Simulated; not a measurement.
# Se4Cs2Pd3, PBE0: a self-consistent calculation at fixed positions

Program: an electronic-structure code (development build), plane waves with its own PAW datasets. The cell is a known structure type with other elements put in, at an estimated volume. It was generated, and needn't be a real material.

## Input

Lengths are in Å, energies in eV and positions fractional. Keys for the starting density, mixing and convergence are left out.

```yaml
crystal:
  lattice:
    - [3.23891, 0.0, 5.481068]
    - [3.240201, -7.239462, 0.0]
    - [3.241492, 0.0, -5.481068]
  atoms:
    - { symbol: Se, position: [0.557, 0.214, 0.22] }
    - { symbol: Se, position: [0.229, 0.214, 0.566] }
    - { symbol: Se, position: [0.443, 0.786, 0.78] }
    - { symbol: Se, position: [0.771, 0.786, 0.434] }
    - { symbol: Cs, position: [0.163, 0.674, 0.163] }
    - { symbol: Cs, position: [0.837, 0.326, 0.837] }
    - { symbol: Pd, position: [0.5, 0.0, 0.5] }
    - { symbol: Pd, position: [0.0, 0.0, 0.5] }
    - { symbol: Pd, position: [0.5, 0.0, 0.0] }
kpoints:
  mp_grid: { grid: [2, 2, 2], shift: [0, 0, 0] }
magnetization:
  spin_polarized: false
scf:
  occupations: { method: fermi_dirac }
hamiltonian:
  pseudopotentials: { kind: paw }
  xc: pbe0
basis:
  ecutwfc: 420
```

## Result

The hybrid ran on the mesh above. Its free energy and density were then corrected to a 4×3×4 mesh, by adding the change that a PBE run showed between the two meshes.

- Free energy: -54163.3189 eV per cell, -6018.1465 eV per atom (its zero depends on the PAW datasets)
- Valence electrons: 136
- k-points at the start of the run: 6
- Spin: not polarised

Electrons near each atom are the smooth valence density's integral over a sphere (radii in Å: Se 1.40, Cs 1.40, Pd 1.40). The spheres may overlap, only waves up to 11 Å⁻¹ are summed, and the values aren't ionic charges.

| Atom | Electrons |
|---|---|
| Se 1 | 15.25 |
| Se 2 | 15.25 |
| Se 3 | 15.25 |
| Se 4 | 15.25 |
| Cs 5 | 6.70 |
| Cs 6 | 6.70 |
| Pd 7 | 17.54 |
| Pd 8 | 17.51 |
| Pd 9 | 17.60 |

Long-wave Fourier components of the smooth valence density, as its integral over the cell times exp(-iG·r), in electrons:

| h k l | d, Å | Re | Im |
|---|---|---|---|
| 0 1 0 | 7.239 | 56.5 | 0.00 |
| 1 0 -1 | 5.481 | -32.7 | 0.00 |
| 0 0 1 | 5.206 | -29.5 | 0.00 |
| 0 1 1 | 5.206 | -29.5 | 0.00 |
| 1 0 0 | 5.205 | -31.6 | 0.00 |
| 1 1 0 | 5.205 | -31.6 | 0.00 |
| 1 1 -1 | 4.370 | -25.2 | 0.00 |
| 1 -1 -1 | 4.370 | -25.2 | 0.00 |
| 0 1 -1 | 3.650 | -11.7 | 0.00 |
| 0 2 1 | 3.650 | -11.7 | 0.00 |
| 1 -1 0 | 3.650 | -10.6 | 0.00 |
| 1 2 0 | 3.650 | -10.6 | 0.00 |
| 0 2 0 | 3.620 | -8.74 | 0.00 |
| 1 1 1 | 3.240 | 40.1 | 0.00 |

This state isn't known to be the ground state.
